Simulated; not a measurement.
# Ca2Nb2Se8Ag4, a composed functional: a self-consistent calculation at fixed positions

Program: an electronic-structure code (development build), plane waves with its own PAW datasets. The cell is a known structure type with other elements put in, at an estimated volume. It was generated, and needn't be a real material.

## Input

Lengths are in Å, energies in eV and positions fractional. Keys for the starting density, mixing and convergence are left out.

```yaml
crystal:
  lattice:
    - [-7.565058, 0.0, 0.0]
    - [0.0, 0.0, 5.563879]
    - [0.0, 9.295445, 2.781939]
  atoms:
    - { symbol: Ca, position: [0.75, 0.4585, 0.362] }
    - { symbol: Ca, position: [0.25, 0.8205, 0.638] }
    - { symbol: Nb, position: [0.75, 0.9982, 0.77926] }
    - { symbol: Nb, position: [0.25, 0.77746, 0.22074] }
    - { symbol: Se, position: [0.75, 0.64814, 0.99196] }
    - { symbol: Se, position: [0.25, 0.6401, 0.00804] }
    - { symbol: Ag, position: [0.75, 0.47267, 0.78263] }
    - { symbol: Ag, position: [0.25, 0.2553, 0.21737] }
    - { symbol: Se, position: [0.00575, 0.24472, 0.782] }
    - { symbol: Se, position: [0.99425, 0.02672, 0.218] }
    - { symbol: Se, position: [0.49425, 0.24472, 0.782] }
    - { symbol: Se, position: [0.50575, 0.02672, 0.218] }
    - { symbol: Ag, position: [0.0, 0.91155, 0.0] }
    - { symbol: Ag, position: [0.5, 0.91155, 0.0] }
    - { symbol: Se, position: [0.75, 0.85879, 0.57522] }
    - { symbol: Se, position: [0.25, 0.43401, 0.42478] }
kpoints:
  mp_grid: { grid: [3, 4, 2], shift: [0.5, 0.0, 0.5] }
magnetization:
  spin_polarized: false
scf:
  occupations: { method: methfessel_paxton, width: 0.1018 }
  lower_state_search: "off"
hamiltonian:
  pseudopotentials: { kind: paw }
  xc: { exchange: r2scan, correlation: pbesol }
basis:
  ecutwfc: 500
```

## Result

- Free energy: -87119.6856 eV per cell, -5444.9804 eV per atom (its zero depends on the PAW datasets)
- Energy extrapolated to zero smearing: -87119.6873 eV per cell
- Valence electrons: 250
- k-points at the start of the run: 8
- Spin: not polarised

Electrons near each atom are the smooth valence density's integral over a sphere (radii in Å: Ca 1.40, Nb 1.40, Se 1.40, Ag 1.40). The spheres may overlap, only waves up to 11 Å⁻¹ are summed, and the values aren't ionic charges.

| Atom | Electrons |
|---|---|
| Ca 1 | 8.16 |
| Ca 2 | 8.15 |
| Nb 3 | 11.86 |
| Nb 4 | 11.86 |
| Se 5 | 15.49 |
| Se 6 | 15.49 |
| Ag 7 | 18.62 |
| Ag 8 | 18.62 |
| Se 9 | 15.48 |
| Se 10 | 15.48 |
| Se 11 | 15.48 |
| Se 12 | 15.48 |
| Ag 13 | 18.61 |
| Ag 14 | 18.61 |
| Se 15 | 15.30 |
| Se 16 | 15.30 |

Long-wave Fourier components of the smooth valence density, as its integral over the cell times exp(-iG·r), in electrons:

| h k l | d, Å | Re | Im |
|---|---|---|---|
| 0 0 1 | 9.295 | 51.8 | 0.00 |
| 1 0 1 | 5.867 | -54.3 | 0.00 |
| 1 0 -1 | 5.867 | 54.3 | 0.00 |
| 0 1 0 | 5.330 | 26.5 | 7.78 |
| 0 1 1 | 5.330 | 26.5 | 7.78 |
| 0 0 2 | 4.648 | -24.6 | 0.00 |
| 1 1 0 | 4.357 | -12.4 | 5.18 |
| 1 1 1 | 4.357 | 12.4 | -5.19 |
| 1 -1 0 | 4.357 | 12.4 | 5.18 |
| 1 -1 -1 | 4.357 | -12.4 | -5.19 |
| 0 1 2 | 4.140 | 14.8 | 35.7 |
| 0 1 -1 | 4.140 | 14.8 | 35.7 |
| 1 0 2 | 3.960 | -12.3 | 0.00 |
| 1 0 -2 | 3.960 | 12.3 | 0.00 |

This state isn't known to be the ground state.
